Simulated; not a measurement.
# Tl6Sb2Hg2, PBE: a self-consistent calculation at fixed positions

Program: an electronic-structure code (development build), plane waves with its own PAW datasets. The cell is a known structure type with other elements put in, at an estimated volume. It was generated, and needn't be a real material.

## Input

Lengths are in Å, energies in eV and positions fractional. Keys for the starting density, mixing and convergence are left out.

```yaml
crystal:
  lattice:
    - [6.897483, 0.0, 0.0]
    - [-3.365127, 6.033533, 0.0]
    - [-2.126062, -2.159535, 7.254162]
  atoms:
    - { symbol: Tl, position: [0.0761, 0.3345, 0.1901] }
    - { symbol: Tl, position: [0.9239, 0.6655, 0.8099] }
    - { symbol: Tl, position: [0.2883, 0.2543, 0.7368] }
    - { symbol: Tl, position: [0.7117, 0.7457, 0.2632] }
    - { symbol: Tl, position: [0.5024, 0.1401, 0.2804] }
    - { symbol: Tl, position: [0.4976, 0.8599, 0.7196] }
    - { symbol: Sb, position: [0.4546, 0.4375, 0.3312] }
    - { symbol: Sb, position: [0.5454, 0.5625, 0.6688] }
    - { symbol: Hg, position: [0.8822, 0.2511, 0.661] }
    - { symbol: Hg, position: [0.1178, 0.7489, 0.339] }
kpoints:
  mp_grid: { grid: [3, 3, 3], shift: [0.5, 0.5, 0.0] }
magnetization:
  spin_polarized: false
scf:
  occupations: { method: fermi_dirac }
  lower_state_search: "off"
hamiltonian:
  pseudopotentials: { kind: paw }
  xc: pbe
basis:
  ecutwfc: 420
```

## Result

- Free energy: -109240.9517 eV per cell, -10924.0952 eV per atom (its zero depends on the PAW datasets)
- Energy extrapolated to zero smearing: -109240.8982 eV per cell
- Valence electrons: 148
- k-points at the start of the run: 14
- Spin: not polarised

Electrons near each atom are the smooth valence density's integral over a sphere (radii in Å: Tl 1.40, Sb 1.40, Hg 1.40). The spheres may overlap, only waves up to 11 Å⁻¹ are summed, and the values aren't ionic charges.

| Atom | Electrons |
|---|---|
| Tl 1 | 11.60 |
| Tl 2 | 11.60 |
| Tl 3 | 11.62 |
| Tl 4 | 11.62 |
| Tl 5 | 11.59 |
| Tl 6 | 11.59 |
| Sb 7 | 14.35 |
| Sb 8 | 14.35 |
| Hg 9 | 18.64 |
| Hg 10 | 18.64 |

Long-wave Fourier components of the smooth valence density, as its integral over the cell times exp(-iG·r), in electrons:

| h k l | d, Å | Re | Im |
|---|---|---|---|
| 0 0 1 | 7.254 | -30.3 | 0.00 |
| 1 -1 0 | 5.921 | 7.41 | 0.00 |
| 0 1 0 | 5.783 | -21.3 | 0.00 |
| 1 0 0 | 5.591 | -5.98 | 0.00 |
| 1 0 -1 | 5.535 | 23.6 | 0.00 |
| 0 1 -1 | 5.322 | -3.99 | 0.00 |
| 1 -1 -1 | 4.835 | 15.6 | 0.00 |
| 1 -1 1 | 4.374 | -13.6 | 0.00 |
| 0 1 1 | 4.000 | 13.1 | 0.00 |
| 1 0 1 | 3.797 | -4.96 | 0.00 |
| 1 0 -2 | 3.745 | -4.89 | 0.00 |
| 0 0 2 | 3.627 | -66.7 | 0.00 |
| 0 1 -2 | 3.564 | 33.1 | 0.00 |
| 1 1 -1 | 3.486 | -47.9 | 0.00 |

This state isn't known to be the ground state.
